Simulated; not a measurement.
# Ir6H6Sr3, a composed functional: a self-consistent calculation at fixed positions

Program: an electronic-structure code (development build), plane waves with its own PAW datasets. The cell is a slab in vacuum. It was generated, and needn't be a real material.

## Input

Lengths are in Å, energies in eV and positions fractional. Keys for the starting density, mixing and convergence are left out.

```yaml
crystal:
  lattice:
    - [4.286956, 0.0, 0.0]
    - [2.18939, 3.634252, 0.0]
    - [0.0, 0.0, 28.90914324]
  atoms:
    - { symbol: Ir, position: [0.370608, 0.310946, 0.38412991] }
    - { symbol: Ir, position: [0.429734, 0.287158, 0.54027086] }
    - { symbol: Ir, position: [0.469872, 0.319125, 0.69447783] }
    - { symbol: Ir, position: [0.717013, 0.629489, 0.39635934] }
    - { symbol: Ir, position: [0.73637, 0.629286, 0.54994319] }
    - { symbol: Ir, position: [0.797696, 0.638146, 0.70597538] }
    - { symbol: H, position: [0.347479, 0.329138, 0.32381848] }
    - { symbol: H, position: [0.408893, 0.306688, 0.48294094] }
    - { symbol: H, position: [0.470252, 0.255546, 0.64158584] }
    - { symbol: H, position: [0.663905, 0.660324, 0.29402463] }
    - { symbol: H, position: [0.745239, 0.645294, 0.44998403] }
    - { symbol: H, position: [0.799647, 0.621128, 0.60908523] }
    - { symbol: Sr, position: [0.039074, 0.016546, 0.30890356] }
    - { symbol: Sr, position: [0.073472, 0.982772, 0.46465118] }
    - { symbol: Sr, position: [0.098417, 0.962976, 0.62623097] }
kpoints:
  mp_grid: { grid: [5, 5, 1], shift: [0.0, 0.5, 0.0] }
magnetization:
  spin_polarized: false
scf:
  occupations: { method: fermi_dirac }
  lower_state_search: "off"
hamiltonian:
  pseudopotentials: { kind: paw }
  xc: { exchange: { slater: 0.69, b88: 0.31 }, correlation: pbesol }
efield:
  axis: 3
  dipole_correction: true
basis:
  ecutwfc: 420
```

## Result

- Free energy: -80740.2997 eV per cell, -5382.6866 eV per atom (its zero depends on the PAW datasets)
- Energy extrapolated to zero smearing: -80740.0857 eV per cell
- Valence electrons: 138
- k-points at the start of the run: 13
- Spin: not polarised

Electrons near each atom are the smooth valence density's integral over a sphere (radii in Å: Ir 1.40, H 0.66, Sr 1.40). The spheres may overlap, only waves up to 11 Å⁻¹ are summed, and the values aren't ionic charges.

| Atom | Electrons |
|---|---|
| Ir 1 | 16.16 |
| Ir 2 | 16.22 |
| Ir 3 | 16.23 |
| Ir 4 | 16.29 |
| Ir 5 | 16.18 |
| Ir 6 | 15.92 |
| H 7 | 0.65 |
| H 8 | 0.67 |
| H 9 | 0.75 |
| H 10 | 0.60 |
| H 11 | 0.74 |
| H 12 | 0.63 |
| Sr 13 | 8.08 |
| Sr 14 | 8.16 |
| Sr 15 | 8.16 |

Long-wave Fourier components of the smooth valence density, as its integral over the cell times exp(-iG·r), in electrons:

| h k l | d, Å | Re | Im |
|---|---|---|---|
| 0 0 1 | 28.909 | -93.1 | 14.9 |
| 0 0 2 | 14.455 | 9.18 | -3.41 |
| 0 0 3 | 9.636 | 29.0 | -17.2 |
| 0 0 4 | 7.227 | -8.59 | 10.4 |
| 0 0 5 | 5.782 | -12.6 | 24.8 |
| 0 0 6 | 4.818 | -2.17 | -50.8 |
| 0 0 7 | 4.130 | 25.2 | 42.1 |
| 1 1 0 | 3.713 | -15.8 | 4.79 |
| 1 1 1 | 3.683 | 4.79 | -7.42 |
| 1 1 -1 | 3.683 | 17.6 | 3.33 |
| 1 0 0 | 3.672 | -16.7 | 12.4 |
| 1 0 1 | 3.643 | 3.79 | -12.6 |
| 1 0 -1 | 3.643 | 22.0 | -0.69 |
| 0 1 0 | 3.634 | -20.6 | -5.70 |

This state isn't known to be the ground state.
